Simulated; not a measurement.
# S4TiZr, PBE: a self-consistent calculation at fixed positions

Program: an electronic-structure code (development build), plane waves with its own PAW datasets. The cell is a known structure type with other elements put in, then strained and with its atoms displaced. It was generated, and needn't be a real material.

## Input

Lengths are in Å, energies in eV and positions fractional. Keys for the starting density, mixing and convergence are left out.

```yaml
crystal:
  lattice:
    - [5.755089, -0.088979, 0.007449]
    - [-0.053519, 3.546413, -0.00971]
    - [0.007571, -0.016408, 5.875994]
  atoms:
    - { symbol: S, position: [0.251754, 0.976408, 0.32501] }
    - { symbol: S, position: [0.744133, 0.013073, 0.659067] }
    - { symbol: Ti, position: [0.003084, 0.995609, 0.998564] }
    - { symbol: S, position: [0.244167, 0.502803, 0.83239] }
    - { symbol: S, position: [0.746438, 0.501901, 0.167823] }
    - { symbol: Zr, position: [0.999805, 0.493063, 0.509571] }
kpoints:
  mp_grid: { grid: [3, 5, 3], shift: [0.5, 0.0, 0.5] }
magnetization:
  spin_polarized: false
scf:
  occupations: { method: fermi_dirac }
  lower_state_search: "off"
hamiltonian:
  pseudopotentials: { kind: paw }
  xc: pbe
basis:
  ecutwfc: 420
```

## Result

- Free energy: -10299.6278 eV per cell, -1716.6046 eV per atom (its zero depends on the PAW datasets)
- Energy extrapolated to zero smearing: -10299.6202 eV per cell
- Valence electrons: 48
- k-points at the start of the run: 23
- Spin: not polarised

Electrons near each atom are the smooth valence density's integral over a sphere (radii in Å: S 1.32, Ti 1.40, Zr 1.40). The spheres may overlap, only waves up to 11 Å⁻¹ are summed, and the values aren't ionic charges.

| Atom | Electrons |
|---|---|
| S 1 | 5.42 |
| S 2 | 5.45 |
| Ti 3 | 10.97 |
| S 4 | 5.45 |
| S 5 | 5.35 |
| Zr 6 | 10.33 |

Long-wave Fourier components of the smooth valence density, as its integral over the cell times exp(-iG·r), in electrons:

| h k l | d, Å | Re | Im |
|---|---|---|---|
| 0 0 1 | 5.876 | 0.55 | 0.40 |
| 1 0 0 | 5.753 | 19.5 | -0.17 |
| 1 0 1 | 4.116 | 1.06 | 0.16 |
| 1 0 -1 | 4.106 | 1.06 | -1.19 |
| 0 1 0 | 3.545 | 1.08 | 0.24 |
| 1 -1 0 | 3.060 | 0.48 | -0.08 |
| 0 1 -1 | 3.043 | 7.32 | 0.87 |
| 0 1 1 | 3.028 | 8.44 | 0.02 |
| 1 1 0 | 2.978 | 1.81 | -0.17 |
| 0 0 2 | 2.938 | 7.60 | -0.84 |
| 2 0 0 | 2.877 | 2.87 | -0.68 |
| 1 -1 1 | 2.721 | 4.40 | -1.09 |
| 1 -1 -1 | 2.707 | 19.6 | -0.38 |
| 1 1 -1 | 2.660 | 18.4 | 0.57 |

This state isn't known to be the ground state.
